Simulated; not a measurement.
# Tm4B4, PBE +U: a self-consistent calculation at fixed positions

Program: an electronic-structure code (development build), plane waves with its own PAW datasets. The cell is a known structure type with other elements put in, at an estimated volume. It was generated, and needn't be a real material.

## Input

Lengths are in Å, energies in eV and positions fractional. Keys for the starting density, mixing and convergence are left out.

```yaml
crystal:
  lattice:
    - [3.84841851, 0.0, -3.47184297]
    - [1.92420976, -4.7531188, 0.0]
    - [3.84841851, 0.0, 3.47184297]
  atoms:
    - { symbol: Tm, position: [0.44505, 0.7198, 0.69505], spin: 2.0 }
    - { symbol: Tm, position: [0.94505, 0.7198, 0.19505], spin: 2.0 }
    - { symbol: Tm, position: [0.05495, 0.2802, 0.80495], spin: 2.0 }
    - { symbol: Tm, position: [0.55495, 0.2802, 0.30495], spin: 2.0 }
    - { symbol: B, position: [0.0913, 0.1348, 0.3413] }
    - { symbol: B, position: [0.5913, 0.1348, 0.8413] }
    - { symbol: B, position: [0.4087, 0.8652, 0.1587] }
    - { symbol: B, position: [0.9087, 0.8652, 0.6587] }
kpoints:
  mp_grid: { grid: [4, 4, 4], shift: [0.0, 0.0, 0.0] }
magnetization:
  spin_polarized: true
scf:
  occupations: { method: fermi_dirac, width: 0.0659 }
hamiltonian:
  pseudopotentials: { kind: paw }
  xc: pbe
  hubbard:
    projectors: all-electron-ortho-atomic
    sites: [{ species: Tm, l: f, u_eff: 6.52 }]
basis:
  ecutwfc: 420
```

## Result

- Free energy: -52266.3395 eV per cell, -6533.2924 eV per atom (its zero depends on the PAW datasets)
- Energy extrapolated to zero smearing: -52266.3145 eV per cell
- Valence electrons: 104
- k-points at the start of the run: 24
- Spin: collinear
- Total spin moment of the cell: about 8.3 μB

Electrons near each atom are the smooth valence density's integral over a sphere (radii in Å: Tm 1.40, B 1.15). The spheres may overlap, only waves up to 11 Å⁻¹ are summed, and the values aren't ionic charges. The spin moments are the program's own, from other spheres that don't overlap.

| Atom | Electrons | Spin moment, μB |
|---|---|---|
| Tm 1 | 20.85 | 2.02 |
| Tm 2 | 20.85 | 2.02 |
| Tm 3 | 20.85 | 2.02 |
| Tm 4 | 20.85 | 2.02 |
| B 5 | 2.63 | -0.01 |
| B 6 | 2.63 | -0.01 |
| B 7 | 2.63 | -0.01 |
| B 8 | 2.63 | -0.01 |

Long-wave Fourier components of the smooth valence density, as its integral over the cell times exp(-iG·r), in electrons:

| h k l | d, Å | Re | Im |
|---|---|---|---|
| 0 1 0 | 4.753 | -8.33 | 0.00 |
| 1 1 1 | 3.567 | 37.2 | 0.00 |
| 1 0 1 | 3.567 | 37.2 | 0.00 |
| 1 1 -1 | 2.804 | -54.6 | 0.00 |
| 1 -1 -1 | 2.804 | 54.6 | 0.00 |
| 0 1 2 | 2.488 | 44.1 | 0.00 |
| 2 1 0 | 2.488 | -44.1 | 0.00 |
| 0 0 2 | 2.488 | -44.1 | 0.00 |
| 2 0 0 | 2.488 | 44.1 | 0.00 |
| 1 2 1 | 2.446 | -48.6 | 0.00 |
| 1 -1 1 | 2.446 | -48.6 | 0.00 |
| 0 2 0 | 2.377 | -50.2 | 0.00 |
| 0 2 2 | 2.000 | 23.3 | 0.00 |
| 2 2 0 | 2.000 | -23.3 | 0.00 |

This state isn't known to be the ground state. An open f shell has many self-consistent states, and a run often ends in a higher one.
